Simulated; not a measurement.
# Ag6Sn2, HSE06: a self-consistent calculation at fixed positions

Program: an electronic-structure code (development build), plane waves with its own PAW datasets. The cell is a known structure type with other elements put in, at an estimated volume. It was generated, and needn't be a real material.

## Input

Lengths are in Å, energies in eV and positions fractional. Keys for the starting density, mixing and convergence are left out.

```yaml
crystal:
  lattice:
    - [6.013922, 0.0, 0.0]
    - [0.0, 4.869369, 0.0]
    - [0.0, 0.0, 5.260927]
  atoms:
    - { symbol: Ag, position: [0.25, 0.0, 0.833] }
    - { symbol: Ag, position: [0.75, 0.0, 0.833] }
    - { symbol: Ag, position: [0.75, 0.5, 0.167] }
    - { symbol: Ag, position: [0.25, 0.5, 0.167] }
    - { symbol: Sn, position: [0.0, 0.0, 0.333] }
    - { symbol: Sn, position: [0.5, 0.5, 0.667] }
    - { symbol: Ag, position: [0.0, 0.5, 0.667] }
    - { symbol: Ag, position: [0.5, 0.0, 0.333] }
kpoints:
  mp_grid: { grid: [2, 2, 2], shift: [0, 0, 0] }
magnetization:
  spin_polarized: false
scf:
  occupations: { method: fermi_dirac, width: 0.0264 }
hamiltonian:
  pseudopotentials: { kind: paw }
  xc: hse06
basis:
  ecutwfc: 420
```

## Result

The hybrid ran on the mesh above. Its free energy and density were then corrected to a 3×4×4 mesh, by adding the change that a PBE run showed between the two meshes.

- Free energy: -57619.8333 eV per cell, -7202.4792 eV per atom (its zero depends on the PAW datasets)
- Valence electrons: 142
- k-points at the start of the run: 8
- Spin: not polarised

Electrons near each atom are the smooth valence density's integral over a sphere (radii in Å: Ag 1.40, Sn 1.40). The spheres may overlap, only waves up to 11 Å⁻¹ are summed, and the values aren't ionic charges.

| Atom | Electrons |
|---|---|
| Ag 1 | 18.06 |
| Ag 2 | 18.06 |
| Ag 3 | 18.06 |
| Ag 4 | 18.06 |
| Sn 5 | 12.19 |
| Sn 6 | 12.19 |
| Ag 7 | 18.07 |
| Ag 8 | 18.07 |

Long-wave Fourier components of the smooth valence density, as its integral over the cell times exp(-iG·r), in electrons:

| h k l | d, Å | Re | Im |
|---|---|---|---|
| 0 0 1 | 5.261 | 5.09 | 0.00 |
| 1 0 1 | 3.960 | 0.00 | 8.56 |
| 1 0 -1 | 3.960 | 0.00 | -8.56 |
| 1 1 0 | 3.784 | -9.75 | 0.00 |
| 1 -1 0 | 3.784 | -9.75 | 0.00 |
| 0 1 1 | 3.574 | 0.00 | 8.33 |
| 0 1 -1 | 3.574 | 0.00 | -8.33 |
| 1 1 1 | 3.072 | 4.55 | 0.00 |
| 1 1 -1 | 3.072 | 4.55 | 0.00 |
| 1 -1 1 | 3.072 | 4.55 | 0.00 |
| 1 -1 -1 | 3.072 | 4.55 | 0.00 |
| 2 0 0 | 3.007 | -9.06 | 0.00 |
| 0 0 2 | 2.631 | -41.6 | 0.00 |
| 2 0 1 | 2.611 | -40.9 | 0.00 |

This state isn't known to be the ground state.
